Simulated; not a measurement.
# BiAgCs2Br6, r2SCAN: a self-consistent calculation at fixed positions

Program: an electronic-structure code (development build), plane waves with its own PAW datasets. The cell is strained, with displaced atoms. It was generated, and needn't be a real material.

## Input

Lengths are in Å, energies in eV and positions fractional. Keys for the starting density, mixing and convergence are left out.

```yaml
crystal:
  lattice:
    - [-0.106272, 5.709829, 5.735854]
    - [5.708274, -0.123986, 5.753567]
    - [5.608117, 5.627386, -0.023829]
  atoms:
    - { symbol: Bi, position: [0.003455, 0.00603, 0.982058] }
    - { symbol: Ag, position: [0.507226, 0.478942, 0.524957] }
    - { symbol: Cs, position: [0.24904, 0.268746, 0.230493] }
    - { symbol: Cs, position: [0.750412, 0.740048, 0.723502] }
    - { symbol: Br, position: [0.245106, 0.768379, 0.251818] }
    - { symbol: Br, position: [0.250299, 0.77995, 0.746871] }
    - { symbol: Br, position: [0.751289, 0.227514, 0.773109] }
    - { symbol: Br, position: [0.735055, 0.249755, 0.256255] }
    - { symbol: Br, position: [0.246845, 0.247725, 0.754892] }
    - { symbol: Br, position: [0.737909, 0.758364, 0.244437] }
kpoints:
  mp_grid: { grid: [3, 3, 3], shift: [0.0, 0.0, 0.0] }
magnetization:
  spin_polarized: false
scf:
  occupations: { method: fermi_dirac, width: 0.0447 }
  lower_state_search: "off"
hamiltonian:
  pseudopotentials: { kind: paw }
  xc: r2scan
basis:
  ecutwfc: 500
```

## Result

- Free energy: -48156.6519 eV per cell, -4815.6652 eV per atom (its zero depends on the PAW datasets)
- Energy extrapolated to zero smearing: -48156.6519 eV per cell
- Valence electrons: 94
- k-points at the start of the run: 14
- Spin: not polarised

Electrons near each atom are the smooth valence density's integral over a sphere (radii in Å: Bi 1.40, Ag 1.40, Cs 1.40, Br 1.40). The spheres may overlap, only waves up to 11 Å⁻¹ are summed, and the values aren't ionic charges.

| Atom | Electrons |
|---|---|
| Bi 1 | 12.63 |
| Ag 2 | 17.82 |
| Cs 3 | 6.66 |
| Cs 4 | 6.66 |
| Br 5 | 6.07 |
| Br 6 | 6.13 |
| Br 7 | 6.14 |
| Br 8 | 6.09 |
| Br 9 | 6.10 |
| Br 10 | 6.07 |

Long-wave Fourier components of the smooth valence density, as its integral over the cell times exp(-iG·r), in electrons:

| h k l | d, Å | Re | Im |
|---|---|---|---|
| 0 1 0 | 6.713 | -2.63 | -2.77 |
| 1 0 0 | 6.685 | -5.20 | 0.51 |
| 0 0 1 | 6.557 | -3.95 | 3.79 |
| 1 1 1 | 6.521 | -2.63 | 1.85 |
| 1 1 0 | 5.756 | 27.0 | 0.49 |
| 1 0 1 | 5.728 | 27.0 | -2.41 |
| 0 1 1 | 5.708 | 27.3 | -0.76 |
| 1 -1 0 | 4.118 | 25.6 | -2.87 |
| 0 1 -1 | 4.075 | 24.8 | -0.16 |
| 1 0 -1 | 4.056 | 25.3 | -1.15 |
| 1 2 1 | 4.051 | 25.4 | 2.76 |
| 2 1 1 | 4.046 | 25.2 | -0.69 |
| 1 1 2 | 3.972 | 24.4 | 2.66 |
| 1 -1 1 | 3.496 | -4.03 | 6.10 |

This state isn't known to be the ground state.
